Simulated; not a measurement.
# S4Nd2O3Sn2Rb2, r2SCAN: a self-consistent calculation at fixed positions

Program: an electronic-structure code (development build), plane waves with its own PAW datasets. The cell is a stack of two films. It was generated, and needn't be a real material.

## Input

Lengths are in Å, energies in eV and positions fractional. Keys for the starting density, mixing and convergence are left out.

```yaml
crystal:
  lattice:
    - [6.062052, 0.147826, -0.004624]
    - [0.14849, 5.743568, -0.016847]
    - [-0.007244, -0.026271, 9.480137]
  atoms:
    - { symbol: S, position: [0.456102, 0.832296, 0.020077] }
    - { symbol: S, position: [0.463172, 0.343751, 0.075571] }
    - { symbol: S, position: [0.701007, 0.105433, 0.241904] }
    - { symbol: S, position: [0.153368, 0.108154, 0.252849] }
    - { symbol: Nd, position: [0.467685, 0.618446, 0.342485] }
    - { symbol: Nd, position: [0.987459, 0.612613, 0.177032] }
    - { symbol: O, position: [0.00123, 0.799163, 0.585632] }
    - { symbol: O, position: [0.510072, 0.806818, 0.631063] }
    - { symbol: O, position: [0.720045, 0.56098, 0.850128] }
    - { symbol: Sn, position: [0.210278, 0.006725, 0.589931] }
    - { symbol: Sn, position: [0.69773, 0.558135, 0.601512] }
    - { symbol: Rb, position: [0.693738, 0.077318, 0.845868] }
    - { symbol: Rb, position: [0.250177, 0.550665, 0.880793] }
kpoints:
  mp_grid: { grid: [3, 3, 2], shift: [0.0, 0.0, 0.0] }
magnetization:
  spin_polarized: false
scf:
  occupations: { method: methfessel_paxton, width: 0.1993 }
hamiltonian:
  pseudopotentials: { kind: paw }
  xc: r2scan
basis:
  ecutwfc: 500
```

## Result

- Free energy: -38644.7113 eV per cell, -2972.6701 eV per atom (its zero depends on the PAW datasets)
- Energy extrapolated to zero smearing: -38644.6671 eV per cell
- Valence electrons: 116
- k-points at the start of the run: 10
- Spin: not polarised

Electrons near each atom are the smooth valence density's integral over a sphere (radii in Å: S 1.32, Nd 1.40, O 0.95, Sn 1.40, Rb 1.40). The spheres may overlap, only waves up to 11 Å⁻¹ are summed, and the values aren't ionic charges.

| Atom | Electrons |
|---|---|
| S 1 | 5.26 |
| S 2 | 5.25 |
| S 3 | 5.07 |
| S 4 | 5.11 |
| Nd 5 | 11.53 |
| Nd 6 | 11.43 |
| O 7 | 5.74 |
| O 8 | 5.81 |
| O 9 | 5.46 |
| Sn 10 | 12.66 |
| Sn 11 | 12.63 |
| Rb 12 | 7.57 |
| Rb 13 | 7.71 |

Long-wave Fourier components of the smooth valence density, as its integral over the cell times exp(-iG·r), in electrons:

| h k l | d, Å | Re | Im |
|---|---|---|---|
| 0 0 1 | 9.480 | -7.14 | 2.84 |
| 1 0 0 | 6.056 | -12.7 | 2.16 |
| 0 1 0 | 5.738 | -10.2 | 23.9 |
| 1 0 -1 | 5.107 | 5.99 | 5.81 |
| 1 0 1 | 5.101 | -7.92 | -2.15 |
| 0 1 -1 | 4.921 | -2.94 | -15.1 |
| 0 1 1 | 4.897 | -11.6 | -4.76 |
| 0 0 2 | 4.740 | -5.36 | -16.6 |
| 1 1 0 | 4.274 | 4.84 | -13.8 |
| 1 -1 0 | 4.065 | 5.69 | -10.3 |
| 1 1 -1 | 3.904 | -16.5 | 23.7 |
| 1 1 1 | 3.889 | 2.64 | 22.5 |
| 1 -1 1 | 3.740 | -9.10 | 14.3 |
| 1 0 -2 | 3.735 | -2.09 | 4.81 |

This state isn't known to be the ground state.
